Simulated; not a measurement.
# C4Zn2N4, r2SCAN: a self-consistent calculation at fixed positions

Program: an electronic-structure code (development build), plane waves with its own PAW datasets. The cell is disordered. It was generated, and needn't be a real material.

## Input

Lengths are in Å, energies in eV and positions fractional. Keys for the starting density, mixing and convergence are left out.

```yaml
crystal:
  lattice:
    - [6.719173, 0.06706, 0.742592]
    - [-0.304722, 5.976966, -0.393461]
    - [0.259065, -0.033017, 5.84776]
  atoms:
    - { symbol: C, position: [0.732779, 0.946977, 0.136201] }
    - { symbol: C, position: [0.967812, 0.438077, 0.970003] }
    - { symbol: C, position: [0.11988, 0.729892, 0.408272] }
    - { symbol: C, position: [0.423846, 0.010373, 0.525497] }
    - { symbol: Zn, position: [0.388086, 0.682386, 0.921967] }
    - { symbol: Zn, position: [0.604022, 0.471728, 0.367191] }
    - { symbol: "N", position: [0.77066, 0.880453, 0.637021] }
    - { symbol: "N", position: [0.992345, 0.173971, 0.380694] }
    - { symbol: "N", position: [0.622099, 0.247484, 0.86371] }
    - { symbol: "N", position: [0.077504, 0.017239, 0.847361] }
kpoints:
  mp_grid: { grid: [3, 3, 3], shift: [0.0, 0.0, 0.5] }
magnetization:
  spin_polarized: false
scf:
  occupations: { method: cold, width: 0.036 }
  lower_state_search: "off"
hamiltonian:
  pseudopotentials: { kind: paw }
  xc: r2scan
basis:
  ecutwfc: 500
```

## Result

- Free energy: -9144.3071 eV per cell, -914.4307 eV per atom (its zero depends on the PAW datasets)
- Energy extrapolated to zero smearing: -9144.3061 eV per cell
- Valence electrons: 60
- k-points at the start of the run: 14
- Spin: not polarised

Electrons near each atom are the smooth valence density's integral over a sphere (radii in Å: C 1.06, Zn 1.40, N 1.02). The spheres may overlap, only waves up to 11 Å⁻¹ are summed, and the values aren't ionic charges.

| Atom | Electrons |
|---|---|
| C 1 | 2.76 |
| C 2 | 2.77 |
| C 3 | 2.77 |
| C 4 | 2.80 |
| Zn 5 | 10.57 |
| Zn 6 | 10.54 |
| N 7 | 4.03 |
| N 8 | 4.02 |
| N 9 | 4.06 |
| N 10 | 4.02 |

Long-wave Fourier components of the smooth valence density, as the integral over the cell of the density times exp(-iG·r), in electrons:

| h k l | d, Å | Re | Im |
|---|---|---|---|
| 1 0 0 | 6.676 | -8.44 | 5.58 |
| 0 1 0 | 5.977 | -1.86 | 4.72 |
| 0 0 1 | 5.771 | 0.94 | 1.40 |
| 1 0 1 | 4.733 | 3.94 | -6.42 |
| 1 -1 0 | 4.537 | 2.71 | 4.04 |
| 1 1 0 | 4.373 | 18.7 | -6.05 |
| 0 1 -1 | 4.298 | 2.61 | -3.37 |
| 1 0 -1 | 4.073 | -6.12 | -5.95 |
| 0 1 1 | 4.019 | -5.27 | 11.6 |
| 1 -1 1 | 3.866 | -11.9 | 6.66 |
| 1 1 1 | 3.572 | 0.80 | -1.55 |
| 1 1 -1 | 3.405 | 6.22 | 1.14 |
| 2 0 0 | 3.338 | 7.23 | -4.93 |
| 1 -1 -1 | 3.328 | -2.65 | 13.8 |

This state isn't known to be the ground state.
